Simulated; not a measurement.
# Cd2O2Cl2H2, LDA: a self-consistent calculation at fixed positions

Program: an electronic-structure code (development build), plane waves with its own PAW datasets. The cell is disordered. It was generated, and needn't be a real material.

## Input

Lengths are in Å, energies in eV and positions fractional. Keys for the starting density, mixing and convergence are left out.

```yaml
crystal:
  lattice:
    - [5.766047, 0.140146, 0.211243]
    - [-1.347194, 4.392772, 0.478591]
    - [-0.72598, 0.533799, 4.756963]
  atoms:
    - { symbol: Cd, position: [0.930598, 0.057952, 0.680163] }
    - { symbol: Cd, position: [0.183893, 0.469496, 0.116076] }
    - { symbol: O, position: [0.850384, 0.717544, 0.188237] }
    - { symbol: O, position: [0.460391, 0.884033, 0.576727] }
    - { symbol: Cl, position: [0.458683, 0.090973, 0.998593] }
    - { symbol: Cl, position: [0.584106, 0.449768, 0.528666] }
    - { symbol: H, position: [0.589622, 0.738272, 0.935102] }
    - { symbol: H, position: [0.665874, 0.903108, 0.31541] }
kpoints:
  mp_grid: { grid: [3, 4, 4], shift: [0.0, 0.0, 0.0] }
magnetization:
  spin_polarized: false
scf:
  occupations: { method: fermi_dirac }
  lower_state_search: "off"
hamiltonian:
  pseudopotentials: { kind: paw }
  xc: lda
basis:
  ecutwfc: 420
```

## Result

- Free energy: -19456.4256 eV per cell, -2432.0532 eV per atom (its zero depends on the PAW datasets)
- Energy extrapolated to zero smearing: -19456.3429 eV per cell
- Valence electrons: 68
- k-points at the start of the run: 26
- Spin: not polarised

Electrons near each atom are the smooth valence density's integral over a sphere (radii in Å: Cd 1.40, O 0.95, Cl 1.28, H 0.66). The spheres may overlap, only waves up to 11 Å⁻¹ are summed, and the values aren't ionic charges.

| Atom | Electrons |
|---|---|
| Cd 1 | 18.53 |
| Cd 2 | 18.50 |
| O 3 | 5.33 |
| O 4 | 5.31 |
| Cl 5 | 6.13 |
| Cl 6 | 6.07 |
| H 7 | 0.40 |
| H 8 | 0.41 |

Long-wave Fourier components of the smooth valence density, as its integral over the cell times exp(-iG·r), in electrons:

| h k l | d, Å | Re | Im |
|---|---|---|---|
| 1 0 0 | 5.560 | 9.32 | -2.99 |
| 0 0 1 | 4.682 | 3.08 | 2.06 |
| 0 1 0 | 4.335 | 2.11 | -3.44 |
| 1 -1 0 | 3.918 | 6.65 | 19.1 |
| 1 0 -1 | 3.669 | 13.9 | -16.3 |
| 0 1 1 | 3.625 | -6.92 | 22.3 |
| 1 0 1 | 3.499 | -7.37 | -10.4 |
| 1 -1 -1 | 3.443 | -3.39 | -3.98 |
| 1 1 0 | 3.072 | -1.32 | 10.3 |
| 0 1 -1 | 2.868 | -17.6 | -22.1 |
| 2 0 0 | 2.780 | 6.06 | 4.30 |
| 1 1 1 | 2.747 | -6.14 | 31.4 |
| 1 -1 1 | 2.700 | -8.17 | 8.48 |
| 2 -1 0 | 2.656 | 21.7 | 23.3 |

This state isn't known to be the ground state.
